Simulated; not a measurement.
# Sr9S3Sn3, PBE: a self-consistent calculation at fixed positions

Program: an electronic-structure code (development build), plane waves with its own PAW datasets. The cell is a slab in vacuum. It was generated, and needn't be a real material.

## Input

Lengths are in Å, energies in eV and positions fractional. Keys for the starting density, mixing and convergence are left out.

```yaml
crystal:
  lattice:
    - [5.299454, 0.0, 0.0]
    - [-0.089701, 5.241325, 0.0]
    - [0.0, 0.0, 25.15146]
  atoms:
    - { symbol: Sr, position: [0.946406, 0.485805, 0.159619] }
    - { symbol: Sr, position: [0.994468, 0.463154, 0.376176] }
    - { symbol: Sr, position: [0.946195, 0.516728, 0.593463] }
    - { symbol: Sr, position: [0.496742, 0.96697, 0.172007] }
    - { symbol: Sr, position: [0.463173, 0.976591, 0.371474] }
    - { symbol: Sr, position: [0.480017, 0.958534, 0.594176] }
    - { symbol: Sr, position: [0.45602, 0.459255, 0.051364] }
    - { symbol: Sr, position: [0.475293, 0.466696, 0.262135] }
    - { symbol: Sr, position: [0.477153, 0.500519, 0.493475] }
    - { symbol: S, position: [0.507065, 0.482787, 0.159131] }
    - { symbol: S, position: [0.463683, 0.478878, 0.382153] }
    - { symbol: S, position: [0.470217, 0.453856, 0.59608] }
    - { symbol: Sn, position: [0.025143, 5.1e-05, 0.050754] }
    - { symbol: Sn, position: [0.987657, 0.971998, 0.266536] }
    - { symbol: Sn, position: [0.0092, 0.987787, 0.486189] }
kpoints:
  mp_grid: { grid: [4, 4, 1], shift: [0.0, 0.5, 0.0] }
magnetization:
  spin_polarized: false
scf:
  occupations: { method: fermi_dirac }
  lower_state_search: "off"
hamiltonian:
  pseudopotentials: { kind: paw }
  xc: pbe
basis:
  ecutwfc: 420
```

## Result

- Free energy: -52687.0349 eV per cell, -3512.4690 eV per atom (its zero depends on the PAW datasets)
- Energy extrapolated to zero smearing: -52686.9066 eV per cell
- Valence electrons: 150
- k-points at the start of the run: 8
- Spin: not polarised

Electrons near each atom are the smooth valence density's integral over a sphere (radii in Å: Sr 1.40, S 1.32, Sn 1.40). The spheres may overlap, only waves up to 11 Å⁻¹ are summed, and the values aren't ionic charges.

| Atom | Electrons |
|---|---|
| Sr 1 | 8.28 |
| Sr 2 | 8.17 |
| Sr 3 | 8.16 |
| Sr 4 | 8.19 |
| Sr 5 | 8.16 |
| Sr 6 | 8.18 |
| Sr 7 | 8.02 |
| Sr 8 | 8.14 |
| Sr 9 | 8.14 |
| S 10 | 5.79 |
| S 11 | 5.65 |
| S 12 | 5.66 |
| Sn 13 | 12.13 |
| Sn 14 | 12.22 |
| Sn 15 | 12.18 |

Long-wave Fourier components of the smooth valence density, as its integral over the cell times exp(-iG·r), in electrons:

| h k l | d, Å | Re | Im |
|---|---|---|---|
| 0 0 1 | 25.151 | -29.6 | -58.5 |
| 0 0 2 | 12.576 | 16.5 | -26.2 |
| 0 0 3 | 8.384 | -5.15 | 3.67 |
| 0 0 4 | 6.288 | -3.51 | -18.3 |
| 1 0 0 | 5.299 | -1.27 | -5.14 |
| 0 1 0 | 5.241 | -0.91 | 0.00 |
| 1 0 1 | 5.185 | 2.74 | -0.84 |
| 1 0 -1 | 5.185 | 5.79 | 2.24 |
| 0 1 1 | 5.131 | 2.74 | -5.07 |
| 0 1 -1 | 5.131 | 5.01 | -0.52 |
| 0 0 5 | 5.030 | 13.9 | -8.09 |
| 1 0 2 | 4.883 | 8.11 | -0.77 |
| 1 0 -2 | 4.883 | 1.84 | -9.44 |
| 0 1 2 | 4.838 | 3.27 | 3.61 |

This state isn't known to be the ground state.
